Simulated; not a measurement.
# Cl, r2SCAN: a self-consistent calculation at fixed positions

Program: an electronic-structure code (development build), plane waves with its own PAW datasets. The system is an isolated atom, molecule or cluster in a periodic box.

## Input

Lengths are in Å, energies in eV and positions fractional. Keys for the starting density, mixing and convergence are left out.

```yaml
crystal:
  lattice:
    - [9.731212, 0.0, 0.0]
    - [0.0, 9.275868, 0.0]
    - [0.0, 0.0, 9.500969]
  atoms:
    - { symbol: Cl, position: [0.900268, 0.585059, 0.753294] }
kpoints:
  mp_grid: { grid: [1, 1, 1], shift: [0.0, 0.0, 0.0] }
magnetization:
  spin_polarized: false
scf:
  occupations: { method: fermi_dirac }
  lower_state_search: "off"
hamiltonian:
  pseudopotentials: { kind: paw }
  xc: r2scan
basis:
  ecutwfc: 500
```

## Result

- Free energy: -1081.8344 eV per cell, -1081.8344 eV per atom (its zero depends on the PAW datasets)
- Energy extrapolated to zero smearing: -1081.6993 eV per cell
- Valence electrons: 7
- k-points at the start of the run: 1
- Spin: not polarised

Electrons near each atom are the smooth valence density's integral over a sphere (radii in Å: Cl 1.28). The spheres may overlap, only waves up to 11 Å⁻¹ are summed, and the values aren't ionic charges.

| Atom | Electrons |
|---|---|
| Cl 1 | 5.83 |

Long-wave Fourier components of the smooth valence density, as its integral over the cell times exp(-iG·r), in electrons:

| h k l | d, Å | Re | Im |
|---|---|---|---|
| 1 0 0 | 9.731 | 5.28 | 3.82 |
| 0 0 1 | 9.501 | 0.13 | 6.49 |
| 0 1 0 | 9.276 | -5.57 | 3.30 |
| 1 0 1 | 6.798 | -3.45 | 4.97 |
| 1 0 -1 | 6.798 | 3.65 | -4.83 |
| 1 1 0 | 6.714 | -6.00 | -0.56 |
| 1 -1 0 | 6.714 | -2.40 | -5.53 |
| 0 1 1 | 6.637 | -3.17 | -5.10 |
| 0 1 -1 | 6.637 | 2.95 | 5.23 |
| 1 1 1 | 5.483 | 0.40 | -5.59 |
| 1 1 -1 | 5.483 | -0.63 | 5.57 |
| 1 -1 1 | 5.483 | 5.09 | -2.34 |
| 1 -1 -1 | 5.483 | -5.18 | 2.13 |
| 2 0 0 | 4.866 | 1.65 | 5.02 |

This state isn't known to be the ground state.
